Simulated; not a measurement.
# Se4Sc4, r2SCAN: a self-consistent calculation at fixed positions

Program: an electronic-structure code (development build), plane waves with its own PAW datasets. The cell is strained, with displaced atoms. It was generated, and needn't be a real material. It carries a charge of -1 e.

## Input

Lengths are in Å, energies in eV and positions fractional. Keys for the starting density, mixing and convergence are left out.

```yaml
crystal:
  lattice:
    - [-2.745996, 0.084433, 2.640213]
    - [2.879375, -5.627079, 2.604726]
    - [2.710342, 5.626912, 2.773425]
  atoms:
    - { symbol: Se, position: [0.954818, 0.225644, 0.714673] }
    - { symbol: Se, position: [0.9829, 0.774717, 0.277307] }
    - { symbol: Se, position: [0.443274, 0.255889, 0.233632] }
    - { symbol: Se, position: [0.488418, 0.740489, 0.760975] }
    - { symbol: Sc, position: [0.041123, 0.01683, 0.029461] }
    - { symbol: Sc, position: [0.990024, 0.483235, 0.524828] }
    - { symbol: Sc, position: [0.507268, 0.01152, 0.533278] }
    - { symbol: Sc, position: [0.576535, 0.529395, 0.051587] }
kpoints:
  mp_grid: { grid: [5, 3, 3], shift: [0.0, 0.0, 0.5] }
magnetization:
  spin_polarized: false
scf:
  occupations: { method: fermi_dirac }
  lower_state_search: "off"
hamiltonian:
  pseudopotentials: { kind: paw }
  xc: r2scan
total_charge: -1
basis:
  ecutwfc: 500
```

## Result

- Free energy: -30473.9309 eV per cell, -3809.2414 eV per atom (its zero depends on the PAW datasets)
- Energy extrapolated to zero smearing: -30473.8309 eV per cell
- Valence electrons: 109
- k-points at the start of the run: 23
- Spin: not polarised

Electrons near each atom are the smooth valence density's integral over a sphere (radii in Å: Se 1.40, Sc 1.40). The spheres may overlap, only waves up to 11 Å⁻¹ are summed, and the values aren't ionic charges.

| Atom | Electrons |
|---|---|
| Se 1 | 15.49 |
| Se 2 | 15.42 |
| Se 3 | 15.47 |
| Se 4 | 15.31 |
| Sc 5 | 9.80 |
| Sc 6 | 9.68 |
| Sc 7 | 9.92 |
| Sc 8 | 9.74 |

Long-wave Fourier components of the smooth valence density, as the integral over the cell of the density times exp(-iG·r), in electrons:

| h k l | d, Å | Re | Im |
|---|---|---|---|
| 0 0 1 | 6.386 | -3.55 | -1.43 |
| 0 1 0 | 6.378 | 3.21 | -0.99 |
| 0 1 -1 | 5.623 | -0.40 | 1.17 |
| 0 1 1 | 3.876 | -0.57 | 3.16 |
| 1 0 0 | 3.804 | 0.85 | 1.98 |
| 0 1 -2 | 3.376 | 11.5 | -2.19 |
| 0 2 -1 | 3.373 | -6.45 | -3.43 |
| 1 -1 0 | 3.352 | 5.46 | -1.78 |
| 1 0 -1 | 3.279 | -1.03 | -0.01 |
| 1 0 1 | 3.257 | -10.1 | -1.76 |
| 1 -1 1 | 3.216 | -18.6 | -18.7 |
| 0 0 2 | 3.193 | -19.4 | -13.3 |
| 0 2 0 | 3.189 | -18.5 | -3.90 |
| 1 1 0 | 3.188 | 1.50 | -6.32 |

This state isn't known to be the ground state.
